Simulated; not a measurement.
# F6TeAu2, PBEsol: a self-consistent calculation at fixed positions

Program: an electronic-structure code (development build), plane waves with its own PAW datasets. The cell is a slab in vacuum. It was generated, and needn't be a real material.

## Input

Lengths are in Å, energies in eV and positions fractional. Keys for the starting density, mixing and convergence are left out.

```yaml
crystal:
  lattice:
    - [5.603851, 0.0, 0.0]
    - [3.008752, -4.950247, 0.0]
    - [0.0, 0.0, 12.60146]
  atoms:
    - { symbol: F, position: [0.492364, 0.394571, 0.260536] }
    - { symbol: F, position: [0.263439, 0.801889, 0.030731] }
    - { symbol: F, position: [0.838197, 0.843487, 0.028636] }
    - { symbol: F, position: [0.104892, 0.374658, 0.263282] }
    - { symbol: F, position: [0.825591, 0.220092, 0.031801] }
    - { symbol: F, position: [0.497676, 0.014003, 0.255353] }
    - { symbol: Te, position: [0.388673, 0.251327, 0.325976] }
    - { symbol: Au, position: [0.285806, 0.293849, 0.057689] }
    - { symbol: Au, position: [0.017386, 0.930115, 0.25056] }
kpoints:
  mp_grid: { grid: [4, 4, 1], shift: [0.5, 0.0, 0.0] }
magnetization:
  spin_polarized: false
scf:
  occupations: { method: fermi_dirac, width: 0.0144 }
  lower_state_search: "off"
hamiltonian:
  pseudopotentials: { kind: paw }
  xc: pbesol
basis:
  ecutwfc: 420
```

## Result

- Free energy: -37691.7216 eV per cell, -4187.9691 eV per atom (its zero depends on the PAW datasets)
- Energy extrapolated to zero smearing: -37691.7112 eV per cell
- Valence electrons: 96
- k-points at the start of the run: 8
- Spin: not polarised

Electrons near each atom are the smooth valence density's integral over a sphere (radii in Å: F 0.96, Te 1.40, Au 1.40). The spheres may overlap, only waves up to 11 Å⁻¹ are summed, and the values aren't ionic charges.

| Atom | Electrons |
|---|---|
| F 1 | 7.24 |
| F 2 | 6.42 |
| F 3 | 6.41 |
| F 4 | 7.05 |
| F 5 | 6.42 |
| F 6 | 7.27 |
| Te 7 | 19.40 |
| Au 8 | 17.32 |
| Au 9 | 17.65 |

Long-wave Fourier components of the smooth valence density, as its integral over the cell times exp(-iG·r), in electrons:

| h k l | d, Å | Re | Im |
|---|---|---|---|
| 0 0 1 | 12.601 | 29.5 | -63.0 |
| 0 0 2 | 6.301 | -13.2 | -4.91 |
| 1 1 0 | 4.963 | -4.92 | 27.4 |
| 0 1 0 | 4.950 | 13.7 | -24.4 |
| 1 0 0 | 4.789 | 0.89 | -24.0 |
| 1 1 1 | 4.618 | 20.3 | 6.41 |
| 1 1 -1 | 4.618 | -19.2 | 0.72 |
| 0 1 1 | 4.607 | -14.2 | -12.9 |
| 0 1 -1 | 4.607 | 20.4 | 8.12 |
| 1 0 1 | 4.476 | -10.3 | -4.50 |
| 1 0 -1 | 4.476 | 23.6 | -5.65 |
| 0 0 3 | 4.200 | 37.3 | 11.3 |
| 1 1 2 | 3.899 | -5.74 | -8.34 |
| 1 1 -2 | 3.899 | -0.33 | -5.11 |

This state isn't known to be the ground state.
